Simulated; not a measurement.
# NiV2B2, r2SCAN with spin-orbit coupling: a self-consistent calculation at fixed positions

Program: an electronic-structure code (development build), plane waves with its own PAW datasets. The cell is a known structure type with other elements put in, then strained and with its atoms displaced. It was generated, and needn't be a real material.

## Input

Lengths are in Å, energies in eV and positions fractional. Keys for the starting density, mixing and convergence are left out.

```yaml
crystal:
  lattice:
    - [-0.002001, 0.006394, 3.160853]
    - [3.454116, -2.22377, 1.573628]
    - [3.464907, 2.23743, -1.578076]
  atoms:
    - { symbol: Ni, position: [0.939979, 0.035162, 0.991043], spin: 2, spin_axis: [0.78461, 0.50665, -0.35735] }
    - { symbol: V, position: [0.448096, 0.657483, 0.66951], spin: 2, spin_axis: [0.78461, 0.50665, -0.35735] }
    - { symbol: V, position: [0.475132, 0.29825, 0.229261], spin: 2, spin_axis: [0.78461, 0.50665, -0.35735] }
    - { symbol: B, position: [0.870018, 0.695737, 0.334678] }
    - { symbol: B, position: [0.254582, 0.251555, 0.739955] }
kpoints:
  mp_grid: { grid: [7, 5, 5], shift: [0.5, 0.0, 0.5] }
magnetization:
  noncollinear: true
  spin_orbit: true
scf:
  occupations: { method: fermi_dirac }
hamiltonian:
  pseudopotentials: { kind: paw_fr }
  xc: r2scan
basis:
  ecutwfc: 500
```

## Result

- Free energy: -11989.6752 eV per cell, -2397.9350 eV per atom (its zero depends on the PAW datasets)
- Energy extrapolated to zero smearing: -11989.6167 eV per cell
- Valence electrons: 50
- k-points at the start of the run: 175
- Spin: spinor wavefunctions, with every site's spin moment under 0.01 μB

Electrons near each atom are the smooth valence density's integral over a sphere (radii in Å: Ni 1.38, V 1.40, B 1.15). The spheres may overlap, only waves up to 11 Å⁻¹ are summed, and the values aren't ionic charges.

| Atom | Electrons |
|---|---|
| Ni 1 | 18.87 |
| V 2 | 12.97 |
| V 3 | 12.62 |
| B 4 | 3.33 |
| B 5 | 3.47 |

Long-wave Fourier components of the smooth valence density, as its integral over the cell times exp(-iG·r), in electrons:

| h k l | d, Å | Re | Im |
|---|---|---|---|
| 0 0 1 | 3.760 | 10.4 | 0.01 |
| 0 1 0 | 3.746 | 5.73 | -4.52 |
| 0 1 1 | 3.459 | 4.35 | -9.30 |
| 1 0 -1 | 2.876 | 11.7 | 4.60 |
| 1 1 0 | 2.874 | 18.3 | 5.80 |
| 1 0 0 | 2.585 | -1.86 | 0.80 |
| 1 1 -1 | 2.575 | -1.11 | 0.37 |
| 0 1 -1 | 2.234 | 21.9 | -5.97 |
| 1 1 1 | 2.072 | 17.7 | 7.64 |
| 1 -1 -1 | 2.070 | 19.3 | 3.26 |
| 1 0 -2 | 2.069 | 21.0 | -1.51 |
| 1 2 0 | 2.062 | 16.3 | 2.59 |
| 0 1 2 | 2.053 | 16.2 | 4.96 |
| 0 2 1 | 2.046 | 18.2 | 1.75 |

This state isn't known to be the ground state.
